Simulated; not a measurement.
# Rb2B4Ag6, PBE: a self-consistent calculation at fixed positions

Program: an electronic-structure code (development build), plane waves with its own PAW datasets. The cell is a known structure type with other elements put in, then strained and with its atoms displaced. It was generated, and needn't be a real material.

## Input

Lengths are in Å, energies in eV and positions fractional. Keys for the starting density, mixing and convergence are left out.

```yaml
crystal:
  lattice:
    - [0.001878, 3.981942, -0.004133]
    - [7.445976, -1.98746, 0.010405]
    - [3.222329, 0.009423, -7.596197]
  atoms:
    - { symbol: Rb, position: [0.103889, 0.2853, 0.955941] }
    - { symbol: Rb, position: [0.810037, 0.713136, 0.05812] }
    - { symbol: B, position: [0.180441, 0.379711, 0.313012] }
    - { symbol: B, position: [0.831408, 0.621809, 0.679893] }
    - { symbol: Ag, position: [0.58417, 0.18449, 0.343449] }
    - { symbol: Ag, position: [0.402266, 0.824905, 0.648097] }
    - { symbol: Ag, position: [0.703929, 0.374628, 0.572507] }
    - { symbol: Ag, position: [0.340551, 0.634518, 0.413701] }
    - { symbol: Ag, position: [0.059654, 0.116122, 0.601907] }
    - { symbol: Ag, position: [0.951936, 0.885058, 0.409779] }
    - { symbol: B, position: [0.488885, 0.045742, 0.746682] }
    - { symbol: B, position: [0.440891, 0.928029, 0.256495] }
kpoints:
  mp_grid: { grid: [5, 3, 3], shift: [0.5, 0.0, 0.0] }
magnetization:
  spin_polarized: false
scf:
  occupations: { method: fermi_dirac }
  lower_state_search: "off"
hamiltonian:
  pseudopotentials: { kind: paw }
  xc: pbe
basis:
  ecutwfc: 420
```

## Result

- Free energy: -52691.2635 eV per cell, -4390.9386 eV per atom (its zero depends on the PAW datasets)
- Energy extrapolated to zero smearing: -52691.1735 eV per cell
- Valence electrons: 144
- k-points at the start of the run: 23
- Spin: not polarised

Electrons near each atom are the smooth valence density's integral over a sphere (radii in Å: Rb 1.40, B 1.15, Ag 1.40). The spheres may overlap, only waves up to 11 Å⁻¹ are summed, and the values aren't ionic charges.

| Atom | Electrons |
|---|---|
| Rb 1 | 7.49 |
| Rb 2 | 7.50 |
| B 3 | 2.35 |
| B 4 | 2.37 |
| Ag 5 | 18.24 |
| Ag 6 | 18.33 |
| Ag 7 | 18.24 |
| Ag 8 | 18.34 |
| Ag 9 | 18.35 |
| Ag 10 | 18.38 |
| B 11 | 2.60 |
| B 12 | 2.61 |

Long-wave Fourier components of the smooth valence density, as its integral over the cell times exp(-iG·r), in electrons:

| h k l | d, Å | Re | Im |
|---|---|---|---|
| 0 0 1 | 7.600 | -68.1 | -1.52 |
| 0 1 0 | 6.859 | 14.7 | 0.54 |
| 0 1 1 | 6.506 | -8.03 | 0.97 |
| 0 1 -1 | 4.323 | -11.5 | -2.93 |
| 0 1 2 | 4.061 | -14.1 | -0.84 |
| 1 0 0 | 3.824 | -4.62 | 0.53 |
| 1 -1 0 | 3.824 | -4.47 | -0.19 |
| 0 0 2 | 3.800 | 18.3 | -0.72 |
| 0 2 1 | 3.715 | -11.5 | 0.59 |
| 1 0 1 | 3.579 | 11.9 | 5.05 |
| 1 -1 -1 | 3.572 | 11.6 | 4.32 |
| 0 2 0 | 3.429 | -22.1 | 1.43 |
| 1 -1 1 | 3.279 | 2.43 | 1.42 |
| 1 0 -1 | 3.274 | 1.60 | -3.00 |

This state isn't known to be the ground state.
